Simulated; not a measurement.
# Ca3Cl6Sc, a composed functional: a self-consistent calculation at fixed positions

Program: an electronic-structure code (development build), plane waves with its own PAW datasets. The cell is a known structure type with other elements put in, at an estimated volume. It was generated, and needn't be a real material.

## Input

Lengths are in Å, energies in eV and positions fractional. Keys for the starting density, mixing and convergence are left out.

```yaml
crystal:
  lattice:
    - [0.0, 4.953976, 4.953976]
    - [4.953976, 0.0, 4.953976]
    - [4.953976, 4.953976, 0.0]
  atoms:
    - { symbol: Ca, position: [0.25, 0.25, 0.25] }
    - { symbol: Ca, position: [0.75, 0.75, 0.75] }
    - { symbol: Ca, position: [0.5, 0.5, 0.5] }
    - { symbol: Cl, position: [0.2299, 0.7701, 0.7701] }
    - { symbol: Cl, position: [0.7701, 0.2299, 0.7701] }
    - { symbol: Cl, position: [0.7701, 0.2299, 0.2299] }
    - { symbol: Cl, position: [0.2299, 0.7701, 0.2299] }
    - { symbol: Cl, position: [0.7701, 0.7701, 0.2299] }
    - { symbol: Cl, position: [0.2299, 0.2299, 0.7701] }
    - { symbol: Sc, position: [0.0, 0.0, 0.0] }
kpoints:
  mp_grid: { grid: [3, 3, 3], shift: [0.0, 0.0, 0.0] }
magnetization:
  spin_polarized: false
scf:
  occupations: { method: fermi_dirac, width: 0.1109 }
  lower_state_search: "off"
hamiltonian:
  pseudopotentials: { kind: paw }
  xc: { exchange: rpw86, correlation: lda }
basis:
  ecutwfc: 420
```

## Result

- Free energy: -14442.9411 eV per cell, -1444.2941 eV per atom (its zero depends on the PAW datasets)
- Energy extrapolated to zero smearing: -14442.7719 eV per cell
- Valence electrons: 83
- k-points at the start of the run: 4
- Spin: not polarised

Electrons near each atom are the smooth valence density's integral over a sphere (radii in Å: Ca 1.40, Cl 1.28, Sc 1.40). The spheres may overlap, only waves up to 11 Å⁻¹ are summed, and the values aren't ionic charges.

| Atom | Electrons |
|---|---|
| Ca 1 | 8.32 |
| Ca 2 | 8.32 |
| Ca 3 | 8.57 |
| Cl 4 | 6.38 |
| Cl 5 | 6.38 |
| Cl 6 | 6.38 |
| Cl 7 | 6.38 |
| Cl 8 | 6.38 |
| Cl 9 | 6.38 |
| Sc 10 | 10.53 |

Long-wave Fourier components of the smooth valence density, as its integral over the cell times exp(-iG·r), in electrons:

| h k l | d, Å | Re | Im |
|---|---|---|---|
| 0 0 1 | 5.720 | 5.44 | 0.00 |
| 0 1 0 | 5.720 | 5.44 | 0.00 |
| 1 0 0 | 5.720 | 5.44 | 0.00 |
| 1 1 1 | 5.720 | 5.44 | 0.00 |
| 0 1 1 | 4.954 | 12.6 | 0.00 |
| 1 0 1 | 4.954 | 12.6 | 0.00 |
| 1 1 0 | 4.954 | 12.6 | 0.00 |
| 0 1 -1 | 3.503 | 18.0 | 0.00 |
| 1 0 -1 | 3.503 | 18.0 | 0.00 |
| 1 1 2 | 3.503 | 18.0 | 0.00 |
| 1 2 1 | 3.503 | 18.0 | 0.00 |
| 1 -1 0 | 3.503 | 18.0 | 0.00 |
| 2 1 1 | 3.503 | 18.0 | 0.00 |
| 0 1 2 | 2.987 | -0.03 | 0.00 |

This state isn't known to be the ground state.
